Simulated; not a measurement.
# Se2CrCu, revPBE with spin-orbit coupling: a self-consistent calculation at fixed positions

Program: an electronic-structure code (development build), plane waves with its own PAW datasets. The cell matches entry 1534299 of the Crystallography Open Database, at 0.977 times its volume per atom.

## Input

Lengths are in Å, energies in eV and positions fractional. Keys for the starting density, mixing and convergence are left out.

```yaml
crystal:
  lattice:
    - [3.648005, 0.0, 0.0]
    - [-1.824003, 3.159266, 0.0]
    - [-1.824003, 1.053089, 6.407499]
  atoms:
    - { symbol: Se, position: [0.261, 0.739, 0.783] }
    - { symbol: Cr, position: [0.0, 0.0, 0.0], spin: 3, spin_axis: [1.0, 0.0, 0.0] }
    - { symbol: Cu, position: [0.144, 0.856, 0.432], spin: 1, spin_axis: [1.0, 0.0, 0.0] }
    - { symbol: Se, position: [0.739, 0.261, 0.217] }
kpoints:
  mp_grid: { grid: [6, 6, 3], shift: [0.5, 0.5, 0.0] }
magnetization:
  noncollinear: true
  spin_orbit: true
scf:
  occupations: { method: fermi_dirac }
hamiltonian:
  pseudopotentials: { kind: paw_fr }
  xc: revpbe
basis:
  ecutwfc: 420
```

## Result

- Free energy: -20958.7816 eV per cell, -5239.6954 eV per atom (its zero depends on the PAW datasets)
- Energy extrapolated to zero smearing: -20958.7733 eV per cell
- Valence electrons: 65
- k-points at the start of the run: 108
- Spin: spinor wavefunctions
- Total spin moment of the cell: about (3.0, 0.0, 0.0) μB

Electrons near each atom are the smooth valence density's integral over a sphere (radii in Å: Se 1.40, Cr 1.40, Cu 1.40). The spheres may overlap, only waves up to 11 Å⁻¹ are summed, and the values aren't ionic charges. The spin moments are the program's own, under a smooth weight round each atom that overlaps its neighbours', so an atom can show some of a neighbour's spin and they needn't add up to the total.

| Atom | Electrons | Spin moment (x, y, z), μB |
|---|---|---|
| Se 1 | 15.24 | -0.03, 0.00, 0.00 |
| Cr 2 | 13.37 | 2.67, 0.00, 0.00 |
| Cu 3 | 18.62 | 0.01, 0.00, 0.00 |
| Se 4 | 15.28 | 0.02, 0.00, 0.00 |

Long-wave Fourier components of the smooth valence density, as its integral over the cell times exp(-iG·r), in electrons:

| h k l | d, Å | Re | Im |
|---|---|---|---|
| 0 0 1 | 6.407 | 2.41 | -7.30 |
| 0 0 2 | 3.204 | -1.17 | 11.3 |
| 0 1 0 | 3.117 | 17.2 | 11.6 |
| 1 0 0 | 3.117 | 17.2 | -11.6 |
| 1 -1 -1 | 3.117 | 17.2 | 11.6 |
| 0 1 1 | 3.001 | -15.7 | -14.1 |
| 1 0 -1 | 3.001 | -15.7 | 14.1 |
| 1 -1 0 | 3.001 | -15.7 | -14.1 |
| 0 1 -1 | 2.640 | 15.5 | -6.28 |
| 1 0 1 | 2.640 | 15.5 | 6.28 |
| 1 -1 -2 | 2.640 | 15.5 | -6.28 |
| 0 1 2 | 2.441 | -0.78 | 12.8 |
| 1 0 -2 | 2.441 | -0.78 | -12.8 |
| 1 -1 1 | 2.441 | -0.78 | 12.8 |

This state isn't known to be the ground state.
